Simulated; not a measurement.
# SnB2O5Mg, Hartree-Fock: a self-consistent calculation at fixed positions

Program: an electronic-structure code (development build), plane waves with its own PAW datasets. The cell is a crystal's, with a point defect. It was generated, and needn't be a real material.

## Input

Lengths are in Å, energies in eV and positions fractional. Keys for the starting density, mixing and convergence are left out.

```yaml
crystal:
  lattice:
    - [2.392075, 4.178825, -0.042894]
    - [-2.405566, 4.186614, -0.029551]
    - [-2.415176, 1.353908, 5.104952]
  atoms:
    - { symbol: Sn, position: [0.499064, 0.008466, 0.496242] }
    - { symbol: B, position: [0.267394, 0.463719, 0.814293] }
    - { symbol: B, position: [0.72137, 0.548822, 0.188836] }
    - { symbol: O, position: [0.529766, 0.247552, 0.731409] }
    - { symbol: O, position: [0.234785, 0.795242, 0.726356] }
    - { symbol: O, position: [0.970872, 0.498276, 0.728483] }
    - { symbol: O, position: [0.778612, 0.197768, 0.264104] }
    - { symbol: O, position: [0.019481, 0.507858, 0.259168] }
    - { symbol: Mg, position: [0.005965, 4.7e-05, 0.99794] }
kpoints:
  mp_grid: { grid: [3, 3, 2], shift: [0, 0, 0] }
magnetization:
  spin_polarized: false
scf:
  occupations: { method: gaussian, width: 0.0181 }
hamiltonian:
  pseudopotentials: { kind: paw }
  xc: hf
total_charge: 1
basis:
  ecutwfc: 420
```

## Result

The hybrid ran on the mesh above. Its free energy and density were then corrected to a 5×5×4 mesh, by adding the change that a PBE run showed between the two meshes.

- Free energy: -10989.1632 eV per cell, -1221.0181 eV per atom (its zero depends on the PAW datasets)
- Valence electrons: 59
- k-points at the start of the run: 10
- Spin: not polarised

Electrons near each atom are the smooth valence density's integral over a sphere (radii in Å: Sn 1.40, B 1.15, O 0.95, Mg 1.40). The spheres may overlap, only waves up to 11 Å⁻¹ are summed, and the values aren't ionic charges.

| Atom | Electrons |
|---|---|
| Sn 1 | 11.78 |
| B 2 | 4.86 |
| B 3 | 3.75 |
| O 4 | 5.92 |
| O 5 | 5.93 |
| O 6 | 5.92 |
| O 7 | 5.85 |
| O 8 | 5.90 |
| Mg 9 | 8.97 |

Long-wave Fourier components of the smooth valence density, as its integral over the cell times exp(-iG·r), in electrons:

| h k l | d, Å | Re | Im |
|---|---|---|---|
| 0 0 1 | 5.110 | -4.06 | 5.60 |
| 1 1 0 | 4.053 | -1.15 | 5.06 |
| 0 1 1 | 4.018 | -5.87 | 0.56 |
| 1 0 0 | 3.997 | 4.56 | 0.92 |
| 1 0 -1 | 3.674 | 5.94 | 4.95 |
| 0 1 0 | 3.667 | 7.02 | -5.23 |
| 1 1 1 | 3.645 | 12.3 | 0.11 |
| 1 1 -1 | 2.850 | 17.2 | -2.05 |
| 0 1 2 | 2.816 | 22.9 | 4.81 |
| 1 0 1 | 2.799 | 22.0 | -4.41 |
| 0 0 2 | 2.555 | -7.56 | -1.48 |
| 1 0 -2 | 2.483 | -4.55 | -1.44 |
| 0 1 -1 | 2.474 | 2.76 | 0.80 |
| 1 1 2 | 2.452 | -1.23 | -3.62 |

This state isn't known to be the ground state.
